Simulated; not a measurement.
# ReO6FeSr2, r2SCAN +U: a self-consistent calculation at fixed positions

Program: an electronic-structure code (development build), plane waves with its own PAW datasets. The cell is a known structure type with other elements put in, then strained and with its atoms displaced. It was generated, and needn't be a real material.

## Input

Lengths are in Å, energies in eV and positions fractional. Keys for the starting density, mixing and convergence are left out.

```yaml
crystal:
  lattice:
    - [0.027838, 3.71707, 3.859227]
    - [3.939188, -0.057396, 3.944462]
    - [3.935717, 3.798834, -0.053926]
  atoms:
    - { symbol: Re, position: [0.992299, 0.029282, 0.009545], spin: 2.0 }
    - { symbol: O, position: [0.742067, 0.284063, 0.22151] }
    - { symbol: O, position: [0.255951, 0.764407, 0.199496] }
    - { symbol: O, position: [0.259393, 0.751408, 0.709904] }
    - { symbol: O, position: [0.757385, 0.285434, 0.69923] }
    - { symbol: O, position: [0.270726, 0.219714, 0.767476] }
    - { symbol: O, position: [0.725954, 0.742134, 0.298109] }
    - { symbol: Fe, position: [0.496147, 0.461107, 0.537379], spin: -4.0 }
    - { symbol: Sr, position: [0.258727, 0.257947, 0.219005] }
    - { symbol: Sr, position: [0.743921, 0.755267, 0.788455] }
kpoints:
  mp_grid: { grid: [4, 4, 4], shift: [0.5, 0.0, 0.0] }
magnetization:
  spin_polarized: true
scf:
  occupations: { method: cold, width: 0.2825 }
  lower_state_search: "off"
hamiltonian:
  pseudopotentials: { kind: paw }
  xc: r2scan
  hubbard:
    projectors: all-electron-ortho-atomic
    sites: [{ species: Fe, l: d, u_eff: 2.67 }]
basis:
  ecutwfc: 500
```

## Result

- Free energy: -25892.1247 eV per cell, -2589.2125 eV per atom (its zero depends on the PAW datasets)
- Energy extrapolated to zero smearing: -25892.1195 eV per cell
- Valence electrons: 87
- k-points at the start of the run: 32
- Spin: collinear
- Total spin moment of the cell: about -3.0 μB

Electrons near each atom are the smooth valence density's integral over a sphere (radii in Å: Re 1.40, O 0.95, Fe 1.40, Sr 1.40). The spheres may overlap, only waves up to 11 Å⁻¹ are summed, and the values aren't ionic charges. The spin moments are the program's own, from other spheres that don't overlap.

| Atom | Electrons | Spin moment, μB |
|---|---|---|
| Re 1 | 14.80 | 0.56 |
| O 2 | 5.87 | 0.01 |
| O 3 | 5.90 | 0.03 |
| O 4 | 5.75 | -0.11 |
| O 5 | 5.93 | -0.14 |
| O 6 | 5.92 | -0.02 |
| O 7 | 5.71 | 0.01 |
| Fe 8 | 17.33 | -3.39 |
| Sr 9 | 8.09 | 0.01 |
| Sr 10 | 8.11 | 0.00 |

Eigenvalues of the Hubbard occupation matrices (spin up; spin down):

- Fe 8 3d: 0.16 0.17 0.20 0.23 0.27; 0.97 0.98 0.99 0.99 0.99

Long-wave Fourier components of the smooth valence density, as the integral over the cell of the density times exp(-iG·r), in electrons:

| h k l | d, Å | Re | Im |
|---|---|---|---|
| 0 1 0 | 4.534 | -3.23 | -4.72 |
| 0 0 1 | 4.530 | -0.46 | 2.55 |
| 1 1 1 | 4.444 | -4.60 | -2.18 |
| 1 0 0 | 4.402 | -5.01 | 0.24 |
| 1 1 0 | 3.927 | 20.1 | -1.95 |
| 0 1 1 | 3.923 | 20.7 | -1.86 |
| 1 0 1 | 3.785 | 20.7 | -4.98 |
| 1 2 1 | 2.787 | 16.9 | -1.37 |
| 0 1 -1 | 2.776 | 17.4 | 2.33 |
| 1 0 -1 | 2.764 | 17.2 | 0.76 |
| 1 1 2 | 2.733 | 17.5 | -13.4 |
| 1 -1 0 | 2.715 | 17.0 | -3.14 |
| 2 1 1 | 2.677 | 17.1 | -0.37 |
| 1 2 0 | 2.388 | -4.31 | -6.19 |

This state isn't known to be the ground state.
